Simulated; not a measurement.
# Ti2Ge2Sm2, r2SCAN: a self-consistent calculation at fixed positions

Program: an electronic-structure code (development build), plane waves with its own PAW datasets. The cell is strained, with displaced atoms. It was generated, and needn't be a real material.

## Input

Lengths are in Å, energies in eV and positions fractional. Keys for the starting density, mixing and convergence are left out.

```yaml
crystal:
  lattice:
    - [-0.014883, 4.119382, -0.004515]
    - [4.099413, -0.014883, 0.003248]
    - [2.036092, 2.060828, -7.858564]
  atoms:
    - { symbol: Ti, position: [0.495318, 0.979603, 0.975631] }
    - { symbol: Ti, position: [0.946898, 0.434651, 0.99472] }
    - { symbol: Ge, position: [0.180027, 0.19927, 0.720122] }
    - { symbol: Ge, position: [0.938713, 0.807727, 0.278365] }
    - { symbol: Sm, position: [0.346449, 0.291148, 0.35778] }
    - { symbol: Sm, position: [0.739587, 0.681248, 0.628284] }
kpoints:
  mp_grid: { grid: [5, 5, 3], shift: [0.5, 0.0, 0.5] }
magnetization:
  spin_polarized: false
scf:
  occupations: { method: gaussian, width: 0.0447 }
  lower_state_search: standard
hamiltonian:
  pseudopotentials: { kind: paw }
  xc: r2scan
basis:
  ecutwfc: 500
```

## Result

- Free energy: -30122.6385 eV per cell, -5020.4397 eV per atom (its zero depends on the PAW datasets)
- Energy extrapolated to zero smearing: -30122.6329 eV per cell
- Valence electrons: 84
- k-points at the start of the run: 38
- Spin: not polarised

Electrons near each atom are the smooth valence density's integral over a sphere (radii in Å: Ti 1.40, Ge 1.40, Sm 1.40). The spheres may overlap, only waves up to 11 Å⁻¹ are summed, and the values aren't ionic charges.

| Atom | Electrons |
|---|---|
| Ti 1 | 10.66 |
| Ti 2 | 10.71 |
| Ge 3 | 13.21 |
| Ge 4 | 13.15 |
| Sm 5 | 13.78 |
| Sm 6 | 13.82 |

Long-wave Fourier components of the smooth valence density, as its integral over the cell times exp(-iG·r), in electrons:

| h k l | d, Å | Re | Im |
|---|---|---|---|
| 0 0 1 | 7.858 | -1.82 | 1.19 |
| 1 0 1 | 3.987 | 0.37 | -0.43 |
| 1 0 0 | 3.983 | 7.71 | -1.41 |
| 0 1 0 | 3.968 | 0.68 | -3.24 |
| 0 1 1 | 3.965 | 9.50 | -3.13 |
| 0 0 2 | 3.929 | -6.64 | 2.81 |
| 1 0 2 | 3.241 | 0.04 | 3.88 |
| 1 0 -1 | 3.235 | 0.74 | 3.99 |
| 0 1 -1 | 3.231 | -2.37 | -1.76 |
| 0 1 2 | 3.226 | 4.72 | 2.98 |
| 1 -1 0 | 2.916 | 17.8 | -10.5 |
| 1 1 1 | 2.895 | 21.9 | -16.4 |
| 1 -1 1 | 2.736 | -33.7 | 6.89 |
| 1 -1 -1 | 2.732 | -17.9 | 4.65 |

This state isn't known to be the ground state.
